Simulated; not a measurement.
# B6Bi2O12, r2SCAN: a self-consistent calculation at fixed positions

Program: an electronic-structure code (development build), plane waves with its own PAW datasets. The cell is a slab in vacuum. It was generated, and needn't be a real material.

## Input

Lengths are in Å, energies in eV and positions fractional. Keys for the starting density, mixing and convergence are left out.

```yaml
crystal:
  lattice:
    - [6.930611, 0.0, 0.0]
    - [-0.142722, -4.366501, 0.0]
    - [0.0, 0.0, 14.306558]
  atoms:
    - { symbol: B, position: [0.361062, 0.471402, 0.129307] }
    - { symbol: B, position: [0.098805, 0.803607, 0.383549] }
    - { symbol: B, position: [0.064844, 0.512299, 0.234832] }
    - { symbol: B, position: [0.788569, 0.839056, 0.487394] }
    - { symbol: B, position: [0.481504, 0.969817, 0.2017] }
    - { symbol: B, position: [0.21632, 0.307398, 0.456178] }
    - { symbol: Bi, position: [0.913135, 0.096442, 0.075052] }
    - { symbol: Bi, position: [0.646804, 0.445392, 0.327309] }
    - { symbol: O, position: [0.412229, 0.359162, 0.036004] }
    - { symbol: O, position: [0.138223, 0.698483, 0.291097] }
    - { symbol: O, position: [0.402904, 0.787834, 0.132058] }
    - { symbol: O, position: [0.136886, 0.124687, 0.393401] }
    - { symbol: O, position: [0.877901, 0.39558, 0.236674] }
    - { symbol: O, position: [0.607537, 0.741052, 0.488414] }
    - { symbol: O, position: [0.853878, 0.528093, 0.023209] }
    - { symbol: O, position: [0.584126, 0.877575, 0.274136] }
    - { symbol: O, position: [0.477893, 0.282334, 0.197252] }
    - { symbol: O, position: [0.205225, 0.625562, 0.450911] }
    - { symbol: O, position: [0.159607, 0.401369, 0.152036] }
    - { symbol: O, position: [0.885545, 0.746408, 0.408127] }
kpoints:
  mp_grid: { grid: [3, 4, 1], shift: [0.0, 0.0, 0.0] }
magnetization:
  spin_polarized: false
scf:
  occupations: { method: fermi_dirac }
  lower_state_search: "off"
hamiltonian:
  pseudopotentials: { kind: paw }
  xc: r2scan
basis:
  ecutwfc: 500
```

## Result

- Free energy: -32584.3806 eV per cell, -1629.2190 eV per atom (its zero depends on the PAW datasets)
- Energy extrapolated to zero smearing: -32584.2267 eV per cell
- Valence electrons: 120
- k-points at the start of the run: 7
- Spin: not polarised

Electrons near each atom are the smooth valence density's integral over a sphere (radii in Å: B 1.15, Bi 1.40, O 0.95). The spheres may overlap, only waves up to 11 Å⁻¹ are summed, and the values aren't ionic charges.

| Atom | Electrons |
|---|---|
| B 1 | 5.16 |
| B 2 | 5.14 |
| B 3 | 5.70 |
| B 4 | 4.40 |
| B 5 | 5.56 |
| B 6 | 4.29 |
| Bi 7 | 12.52 |
| Bi 8 | 12.76 |
| O 9 | 5.57 |
| O 10 | 6.17 |
| O 11 | 6.04 |
| O 12 | 6.05 |
| O 13 | 5.92 |
| O 14 | 5.78 |
| O 15 | 5.51 |
| O 16 | 5.97 |
| O 17 | 6.02 |
| O 18 | 5.97 |
| O 19 | 5.99 |
| O 20 | 5.97 |

Long-wave Fourier components of the smooth valence density, as the integral over the cell of the density times exp(-iG·r), in electrons:

| h k l | d, Å | Re | Im |
|---|---|---|---|
| 0 0 1 | 14.307 | -0.39 | -73.4 |
| 0 0 2 | 7.153 | 2.23 | -0.25 |
| 1 0 0 | 6.927 | 3.48 | 4.98 |
| 1 0 1 | 6.235 | 2.50 | 0.63 |
| 1 0 -1 | 6.235 | -0.27 | -0.90 |
| 1 0 2 | 4.976 | 4.36 | 4.21 |
| 1 0 -2 | 4.976 | 15.3 | -3.39 |
| 0 0 3 | 4.769 | 1.61 | -20.4 |
| 0 1 0 | 4.367 | -17.7 | 2.24 |
| 0 1 1 | 4.176 | -1.40 | -8.50 |
| 0 1 -1 | 4.176 | 2.06 | -31.9 |
| 1 0 3 | 3.928 | -0.29 | -0.26 |
| 1 0 -3 | 3.928 | 12.4 | 27.7 |
| 1 -1 0 | 3.749 | 3.60 | 2.79 |

This state isn't known to be the ground state.
